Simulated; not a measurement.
# Ca4Te4, PBE: a self-consistent calculation at fixed positions

Program: an electronic-structure code (development build), plane waves with its own PAW datasets. The cell is strained, with displaced atoms. It was generated, and needn't be a real material.

## Input

Lengths are in Å, energies in eV and positions fractional. Keys for the starting density, mixing and convergence are left out.

```yaml
crystal:
  lattice:
    - [-3.194009, 0.004375, 3.193984]
    - [3.200734, -6.407058, 3.191959]
    - [3.193134, 6.408208, 3.201859]
  atoms:
    - { symbol: Ca, position: [0.985559, 0.002143, 0.020521] }
    - { symbol: Ca, position: [0.987427, 0.503167, 0.503356] }
    - { symbol: Ca, position: [0.54043, 0.988038, 0.500419] }
    - { symbol: Ca, position: [0.47246, 0.471077, 0.969584] }
    - { symbol: Te, position: [0.994356, 0.247512, 0.750885] }
    - { symbol: Te, position: [0.994808, 0.738052, 0.25091] }
    - { symbol: Te, position: [0.498599, 0.269637, 0.219099] }
    - { symbol: Te, position: [0.503355, 0.779197, 0.761564] }
kpoints:
  mp_grid: { grid: [4, 3, 3], shift: [0.0, 0.5, 0.5] }
magnetization:
  spin_polarized: false
scf:
  occupations: { method: fermi_dirac }
  lower_state_search: "off"
hamiltonian:
  pseudopotentials: { kind: paw }
  xc: pbe
basis:
  ecutwfc: 420
```

## Result

- Free energy: -35199.9558 eV per cell, -4399.9945 eV per atom (its zero depends on the PAW datasets)
- Energy extrapolated to zero smearing: -35199.9558 eV per cell
- Valence electrons: 104
- k-points at the start of the run: 19
- Spin: not polarised

Electrons near each atom are the smooth valence density's integral over a sphere (radii in Å: Ca 1.40, Te 1.40). The spheres may overlap, only waves up to 11 Å⁻¹ are summed, and the values aren't ionic charges.

| Atom | Electrons |
|---|---|
| Ca 1 | 8.41 |
| Ca 2 | 8.35 |
| Ca 3 | 8.39 |
| Ca 4 | 8.45 |
| Te 5 | 14.26 |
| Te 6 | 14.23 |
| Te 7 | 14.25 |
| Te 8 | 14.24 |

Long-wave Fourier components of the smooth valence density, as the integral over the cell of the density times exp(-iG·r), in electrons:

| h k l | d, Å | Re | Im |
|---|---|---|---|
| 0 0 1 | 7.389 | 3.67 | 0.95 |
| 0 1 0 | 7.387 | 0.12 | -1.01 |
| 0 1 -1 | 6.408 | -0.79 | -7.04 |
| 0 1 1 | 4.521 | 0.83 | -1.29 |
| 1 0 0 | 4.517 | 0.26 | 2.84 |
| 0 1 -2 | 3.863 | 5.80 | 1.95 |
| 0 2 -1 | 3.862 | -0.22 | 1.67 |
| 1 0 1 | 3.856 | -3.20 | -4.91 |
| 1 -1 0 | 3.856 | -0.65 | 2.10 |
| 1 0 -1 | 3.852 | -3.01 | -0.58 |
| 1 1 0 | 3.852 | -1.96 | 3.75 |
| 1 -1 1 | 3.695 | -18.3 | -4.81 |
| 0 0 2 | 3.695 | -18.2 | -1.90 |
| 0 2 0 | 3.694 | -17.8 | 7.61 |

This state isn't known to be the ground state.
